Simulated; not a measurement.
# Cu4Zn2Si2S8, r2SCAN: a self-consistent calculation at fixed positions

Program: an electronic-structure code (development build), plane waves with its own PAW datasets. The cell is a slab in vacuum. It was generated, and needn't be a real material.

## Input

Lengths are in Å, energies in eV and positions fractional. Keys for the starting density, mixing and convergence are left out.

```yaml
crystal:
  lattice:
    - [6.320038, 0.0, 0.0]
    - [-0.025349, -6.117049, 0.0]
    - [0.0, 0.0, 22.69437782]
  atoms:
    - { symbol: Cu, position: [0.170128, 0.624798, 0.53903046] }
    - { symbol: Cu, position: [0.807749, 0.130016, 0.54462811] }
    - { symbol: Cu, position: [0.171876, 0.650015, 0.37760619] }
    - { symbol: Cu, position: [0.823052, 0.154971, 0.37807392] }
    - { symbol: Zn, position: [0.339936, 0.141552, 0.45876946] }
    - { symbol: Zn, position: [0.653425, 0.618724, 0.62358047] }
    - { symbol: Si, position: [0.670428, 0.648238, 0.45844248] }
    - { symbol: Si, position: [0.312183, 0.121865, 0.62171314] }
    - { symbol: S, position: [0.359267, 0.51682, 0.45815881] }
    - { symbol: S, position: [0.630813, 0.003723, 0.6254579] }
    - { symbol: S, position: [0.665758, 0.992773, 0.4608194] }
    - { symbol: S, position: [0.312634, 0.456718, 0.61954483] }
    - { symbol: S, position: [0.15641, 0.02257, 0.54546252] }
    - { symbol: S, position: [0.820808, 0.520361, 0.53413731] }
    - { symbol: S, position: [0.171049, 0.031468, 0.3745421] }
    - { symbol: S, position: [0.820599, 0.535539, 0.38115822] }
kpoints:
  mp_grid: { grid: [3, 3, 1], shift: [0.5, 0.0, 0.0] }
magnetization:
  spin_polarized: false
scf:
  occupations: { method: fermi_dirac }
  lower_state_search: "off"
hamiltonian:
  pseudopotentials: { kind: paw }
  xc: r2scan
efield:
  axis: 3
  dipole_correction: true
  amplitude: 0.286
basis:
  ecutwfc: 500
```

## Result

- Free energy: -41706.4578 eV per cell, -2606.6536 eV per atom (its zero depends on the PAW datasets)
- Energy extrapolated to zero smearing: -41706.3547 eV per cell
- Valence electrons: 156
- k-points at the start of the run: 5
- Spin: not polarised

Electrons near each atom are the smooth valence density's integral over a sphere (radii in Å: Cu 1.40, Zn 1.40, Si 1.40, S 1.32). The spheres may overlap, only waves up to 11 Å⁻¹ are summed, and the values aren't ionic charges.

| Atom | Electrons |
|---|---|
| Cu 1 | 18.69 |
| Cu 2 | 18.73 |
| Cu 3 | 18.43 |
| Cu 4 | 18.42 |
| Zn 5 | 11.54 |
| Zn 6 | 11.13 |
| Si 7 | 4.18 |
| Si 8 | 3.89 |
| S 9 | 5.61 |
| S 10 | 5.46 |
| S 11 | 5.64 |
| S 12 | 5.53 |
| S 13 | 5.57 |
| S 14 | 5.58 |
| S 15 | 5.33 |
| S 16 | 5.48 |

Long-wave Fourier components of the smooth valence density, as its integral over the cell times exp(-iG·r), in electrons:

| h k l | d, Å | Re | Im |
|---|---|---|---|
| 0 0 1 | 22.694 | -130 | -9.63 |
| 0 0 2 | 11.347 | 67.6 | 11.1 |
| 0 0 3 | 7.565 | -2.87 | -1.09 |
| 1 0 0 | 6.320 | 15.0 | 0.63 |
| 0 1 0 | 6.117 | -1.17 | -2.19 |
| 1 0 1 | 6.088 | -18.5 | -14.0 |
| 1 0 -1 | 6.088 | -6.64 | 15.5 |
| 0 1 1 | 5.906 | -3.52 | -1.33 |
| 0 1 -1 | 5.906 | 3.71 | 7.18 |
| 0 0 4 | 5.674 | -33.0 | -16.7 |
| 1 0 2 | 5.521 | 15.7 | 12.6 |
| 1 0 -2 | 5.521 | -2.77 | -20.9 |
| 0 1 2 | 5.385 | 8.25 | 1.91 |
| 0 1 -2 | 5.385 | -3.11 | -11.1 |

This state isn't known to be the ground state.
